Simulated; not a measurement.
# CsTlF3, PBE: a self-consistent calculation at fixed positions

Program: an electronic-structure code (development build), plane waves with its own PAW datasets. The cell is a known structure type with other elements put in, then strained and with its atoms displaced. It was generated, and needn't be a real material.

## Input

Lengths are in Å, energies in eV and positions fractional. Keys for the starting density, mixing and convergence are left out.

```yaml
crystal:
  lattice:
    - [4.664571, 0.092226, -0.136014]
    - [0.092226, 4.581039, -0.014674]
    - [-0.136014, -0.014674, 4.645697]
  atoms:
    - { symbol: Cs, position: [0.022713, 0.013571, 0.966966] }
    - { symbol: Tl, position: [0.574004, 0.460819, 0.473425] }
    - { symbol: F, position: [0.994626, 0.479725, 0.506871] }
    - { symbol: F, position: [0.530224, 0.988396, 0.484237] }
    - { symbol: F, position: [0.468035, 0.536232, 0.981739] }
kpoints:
  mp_grid: { grid: [4, 4, 4], shift: [0.5, 0.5, 0.5] }
magnetization:
  spin_polarized: false
scf:
  occupations: { method: fermi_dirac }
  lower_state_search: "off"
hamiltonian:
  pseudopotentials: { kind: paw }
  xc: pbe
basis:
  ecutwfc: 420
```

## Result

- Free energy: -19541.6396 eV per cell, -3908.3279 eV per atom (its zero depends on the PAW datasets)
- Energy extrapolated to zero smearing: -19541.6316 eV per cell
- Valence electrons: 43
- k-points at the start of the run: 32
- Spin: not polarised

Electrons near each atom are the smooth valence density's integral over a sphere (radii in Å: Cs 1.40, Tl 1.40, F 0.96). The spheres may overlap, only waves up to 11 Å⁻¹ are summed, and the values aren't ionic charges.

| Atom | Electrons |
|---|---|
| Cs 1 | 6.70 |
| Tl 2 | 11.39 |
| F 3 | 6.73 |
| F 4 | 6.67 |
| F 5 | 6.65 |

Long-wave Fourier components of the smooth valence density, as its integral over the cell times exp(-iG·r), in electrons:

| h k l | d, Å | Re | Im |
|---|---|---|---|
| 1 0 0 | 4.656 | -9.41 | 3.60 |
| 0 0 1 | 4.640 | -10.5 | -0.08 |
| 0 1 0 | 4.578 | -10.1 | -1.66 |
| 1 0 -1 | 3.386 | 3.73 | -8.43 |
| 1 1 0 | 3.331 | 5.32 | -2.84 |
| 0 1 -1 | 3.266 | 5.33 | 2.64 |
| 0 1 1 | 3.251 | 4.66 | 3.57 |
| 1 -1 0 | 3.202 | 3.02 | -0.56 |
| 1 0 1 | 3.195 | 4.96 | -4.13 |
| 1 1 -1 | 2.765 | 11.9 | 0.50 |
| 1 -1 -1 | 2.682 | 13.2 | 3.61 |
| 1 1 1 | 2.650 | 11.5 | 1.20 |
| 1 -1 1 | 2.591 | 11.3 | 4.42 |
| 2 0 0 | 2.328 | 17.6 | -4.04 |

This state isn't known to be the ground state.
